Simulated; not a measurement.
# Np2Fe4, r2SCAN +U with spin-orbit coupling: a self-consistent calculation at fixed positions

Program: an electronic-structure code (development build), plane waves with its own PAW datasets. The cell matches entry 1522347 of the Crystallography Open Database, at 1.006 times its volume per atom.

## Input

Lengths are in Å, energies in eV and positions fractional. Keys for the starting density, mixing and convergence are left out.

```yaml
crystal:
  lattice:
    - [0.0, 3.579284, 3.579284]
    - [3.579284, 0.0, 3.579284]
    - [3.579284, 3.579284, 0.0]
  atoms:
    - { symbol: Np, position: [0.0, 0.0, 0.0] }
    - { symbol: Np, position: [0.25, 0.25, 0.25] }
    - { symbol: Fe, position: [0.625, 0.625, 0.625] }
    - { symbol: Fe, position: [0.125, 0.625, 0.625] }
    - { symbol: Fe, position: [0.625, 0.625, 0.125] }
    - { symbol: Fe, position: [0.625, 0.125, 0.625] }
kpoints:
  mp_grid: { grid: [4, 4, 4], shift: [0.0, 0.0, 0.0] }
magnetization:
  noncollinear: true
  spin_orbit: true
scf:
  occupations: { method: fermi_dirac }
hamiltonian:
  pseudopotentials: { kind: paw_fr }
  xc: r2scan
  hubbard:
    projectors: all-electron-ortho-atomic
    sites: [{ species: Fe, l: d, u_eff: 3.53 }]
basis:
  ecutwfc: 500
```

## Result

- Free energy: -47007.4782 eV per cell, -7834.5797 eV per atom (its zero depends on the PAW datasets)
- Energy extrapolated to zero smearing: -47007.2615 eV per cell
- Valence electrons: 94
- k-points at the start of the run: 8
- Spin: spinor wavefunctions, with every site's spin moment under 0.01 μB

Electrons near each atom are the smooth valence density's integral over a sphere (radii in Å: Np 1.40, Fe 1.40). The spheres may overlap, only waves up to 11 Å⁻¹ are summed, and the values aren't ionic charges.

| Atom | Electrons |
|---|---|
| Np 1 | 12.21 |
| Np 2 | 12.21 |
| Fe 3 | 16.00 |
| Fe 4 | 16.00 |
| Fe 5 | 16.00 |
| Fe 6 | 16.00 |

Eigenvalues of the Hubbard occupation matrices (spin and orbital together):

- Fe 3 3d: 0.47 0.47 0.50 0.50 0.74 0.74 0.84 0.84 0.89 0.89
- Fe 4 3d: 0.47 0.47 0.50 0.50 0.74 0.74 0.84 0.84 0.89 0.89
- Fe 5 3d: 0.47 0.47 0.50 0.50 0.74 0.74 0.84 0.84 0.89 0.89
- Fe 6 3d: 0.47 0.47 0.50 0.50 0.74 0.74 0.84 0.84 0.89 0.89

Long-wave Fourier components of the smooth valence density, as the integral over the cell of the density times exp(-iG·r), in electrons:

| h k l | d, Å | Re | Im |
|---|---|---|---|
| 0 0 1 | 4.133 | -9.46 | 9.46 |
| 0 1 0 | 4.133 | -9.46 | 9.46 |
| 1 0 0 | 4.133 | -9.46 | 9.46 |
| 1 1 1 | 4.133 | -9.46 | -9.46 |
| 0 1 -1 | 2.531 | 9.51 | 0.00 |
| 1 0 -1 | 2.531 | 9.51 | 0.00 |
| 1 1 2 | 2.531 | 9.51 | 0.00 |
| 1 2 1 | 2.531 | 9.51 | 0.00 |
| 1 -1 0 | 2.531 | 9.51 | 0.00 |
| 2 1 1 | 2.531 | 9.51 | 0.00 |
| 0 1 2 | 2.158 | 16.1 | 16.1 |
| 0 2 1 | 2.158 | 16.1 | 16.1 |
| 1 0 2 | 2.158 | 16.1 | 16.1 |
| 1 1 -1 | 2.158 | 16.1 | -16.1 |

This state isn't known to be the ground state. An open f shell has many self-consistent states, and a run often ends in a higher one.
